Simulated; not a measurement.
# Mg5Ce, r2SCAN: a self-consistent calculation at fixed positions

Program: an electronic-structure code (development build), plane waves with its own PAW datasets. The cell is a known structure type with other elements put in, then strained and with its atoms displaced. It was generated, and needn't be a real material.

## Input

Lengths are in Å, energies in eV and positions fractional. Keys for the starting density, mixing and convergence are left out.

```yaml
crystal:
  lattice:
    - [2.768446, 4.779499, -0.01112]
    - [-2.587508, 4.675035, -0.114583]
    - [0.083974, -0.058904, 4.343937]
  atoms:
    - { symbol: Mg, position: [0.503499, 0.510169, 0.543913] }
    - { symbol: Mg, position: [0.423055, 0.035735, 0.539529] }
    - { symbol: Mg, position: [0.013461, 0.462587, 0.492481] }
    - { symbol: Ce, position: [0.989489, 0.028135, 0.959827] }
    - { symbol: Mg, position: [0.317892, 0.332746, 0.055438] }
    - { symbol: Mg, position: [0.643292, 0.719451, 0.018522] }
kpoints:
  mp_grid: { grid: [4, 4, 4], shift: [0.5, 0.0, 0.0] }
magnetization:
  spin_polarized: false
scf:
  occupations: { method: fermi_dirac }
  lower_state_search: standard
hamiltonian:
  pseudopotentials: { kind: paw }
  xc: r2scan
basis:
  ecutwfc: 500
```

## Result

- Free energy: -16217.5747 eV per cell, -2702.9291 eV per atom (its zero depends on the PAW datasets)
- Energy extrapolated to zero smearing: -16217.4583 eV per cell
- Valence electrons: 62
- k-points at the start of the run: 32
- Spin: not polarised

Electrons near each atom are the smooth valence density's integral over a sphere (radii in Å: Mg 1.40, Ce 1.40). The spheres may overlap, only waves up to 11 Å⁻¹ are summed, and the values aren't ionic charges.

| Atom | Electrons |
|---|---|
| Mg 1 | 9.31 |
| Mg 2 | 9.51 |
| Mg 3 | 9.42 |
| Ce 4 | 9.42 |
| Mg 5 | 9.42 |
| Mg 6 | 9.32 |

Long-wave Fourier components of the smooth valence density, as its integral over the cell times exp(-iG·r), in electrons:

| h k l | d, Å | Re | Im |
|---|---|---|---|
| 1 0 0 | 4.736 | -8.40 | -5.07 |
| 1 1 0 | 4.723 | -10.7 | -4.66 |
| 0 1 0 | 4.578 | -6.53 | -3.74 |
| 0 0 1 | 4.340 | -1.22 | 1.93 |
| 1 1 -1 | 3.241 | 1.02 | -0.86 |
| 1 0 1 | 3.233 | 2.62 | 2.36 |
| 0 1 -1 | 3.227 | 8.17 | 0.41 |
| 1 0 -1 | 3.167 | 4.30 | 4.65 |
| 1 1 1 | 3.152 | 5.09 | 6.77 |
| 0 1 1 | 3.078 | 5.89 | 5.75 |
| 2 1 0 | 2.762 | 8.71 | 5.81 |
| 1 -1 0 | 2.675 | 11.4 | 2.62 |
| 1 2 0 | 2.668 | 8.77 | -0.30 |
| 2 0 0 | 2.368 | 13.1 | 2.83 |

This state isn't known to be the ground state.
